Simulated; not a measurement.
# Cl6CrNb, PBEsol: a self-consistent calculation at fixed positions

Program: an electronic-structure code (development build), plane waves with its own PAW datasets. The cell is a known structure type with other elements put in, at an estimated volume. It was generated, and needn't be a real material.

## Input

Lengths are in Å, energies in eV and positions fractional. Keys for the starting density, mixing and convergence are left out.

```yaml
crystal:
  lattice:
    - [3.43901952, 5.95655188, 0.0]
    - [-3.43901952, 5.95655188, 0.0]
    - [0.0, -3.97103459, 6.01229791]
  atoms:
    - { symbol: Cl, position: [0.3557, 0.1713, 0.2649] }
    - { symbol: Cl, position: [0.7379, 0.3557, 0.2649] }
    - { symbol: Cl, position: [0.1713, 0.7379, 0.2649] }
    - { symbol: Cl, position: [0.6443, 0.8287, 0.7351] }
    - { symbol: Cl, position: [0.2621, 0.6443, 0.7351] }
    - { symbol: Cl, position: [0.8287, 0.2621, 0.7351] }
    - { symbol: Cr, position: [0.0, 0.0, 0.0], spin: 3, spin_axis: [0.27759, 0.00186, -0.9607] }
    - { symbol: Nb, position: [0.5, 0.5, 0.5], spin: 1, spin_axis: [-0.09493, -0.13414, -0.98641] }
kpoints:
  mp_grid: { grid: [3, 3, 3], shift: [0.0, 0.0, 0.5] }
magnetization:
  noncollinear: true
  spin_orbit: false
scf:
  occupations: { method: fermi_dirac }
hamiltonian:
  pseudopotentials: { kind: paw }
  xc: pbesol
total_charge: 1
basis:
  ecutwfc: 420
```

## Result

- Free energy: -14219.2551 eV per cell, -1777.4069 eV per atom (its zero depends on the PAW datasets)
- Energy extrapolated to zero smearing: -14219.2039 eV per cell
- Valence electrons: 68
- k-points at the start of the run: 6
- Spin: spinor wavefunctions
- Total spin moment of the cell: about (1.1, 0.0, -3.9) μB

Electrons near each atom are the smooth valence density's integral over a sphere (radii in Å: Cl 1.28, Cr 1.40, Nb 1.40). The spheres may overlap, only waves up to 11 Å⁻¹ are summed, and the values aren't ionic charges. The spin moments are the program's own, under a smooth weight round each atom that overlaps its neighbours', so an atom can show some of a neighbour's spin and they needn't add up to the total.

| Atom | Electrons | Spin moment (x, y, z), μB |
|---|---|---|
| Cl 1 | 6.13 | 0.00, 0.00, 0.01 |
| Cl 2 | 6.13 | 0.00, 0.00, 0.01 |
| Cl 3 | 6.13 | 0.00, 0.00, 0.01 |
| Cl 4 | 6.13 | 0.00, 0.00, 0.01 |
| Cl 5 | 6.13 | 0.00, 0.00, 0.01 |
| Cl 6 | 6.13 | 0.00, 0.00, 0.01 |
| Cr 7 | 12.50 | 0.90, 0.00, -3.23 |
| Nb 8 | 11.02 | 0.03, 0.00, -0.12 |

Long-wave Fourier components of the smooth valence density, as its integral over the cell times exp(-iG·r), in electrons:

| h k l | d, Å | Re | Im |
|---|---|---|---|
| 0 0 1 | 6.012 | -1.65 | 0.00 |
| 1 1 -1 | 5.656 | -0.78 | 0.00 |
| 0 1 0 | 5.656 | -0.78 | 0.00 |
| 1 0 0 | 5.656 | -0.78 | 0.00 |
| 0 1 -1 | 4.970 | 28.4 | 0.00 |
| 1 1 0 | 4.970 | 28.4 | 0.00 |
| 1 0 -1 | 4.970 | 28.4 | 0.00 |
| 0 1 1 | 3.595 | 12.3 | 0.00 |
| 1 0 1 | 3.595 | 12.3 | 0.00 |
| 1 1 -2 | 3.595 | 12.3 | 0.00 |
| 1 2 -1 | 3.439 | 7.28 | 0.00 |
| 1 -1 0 | 3.439 | 7.28 | 0.00 |
| 2 1 -1 | 3.439 | 7.28 | 0.00 |
| 0 1 -2 | 3.086 | 3.35 | 0.00 |

This state isn't known to be the ground state.
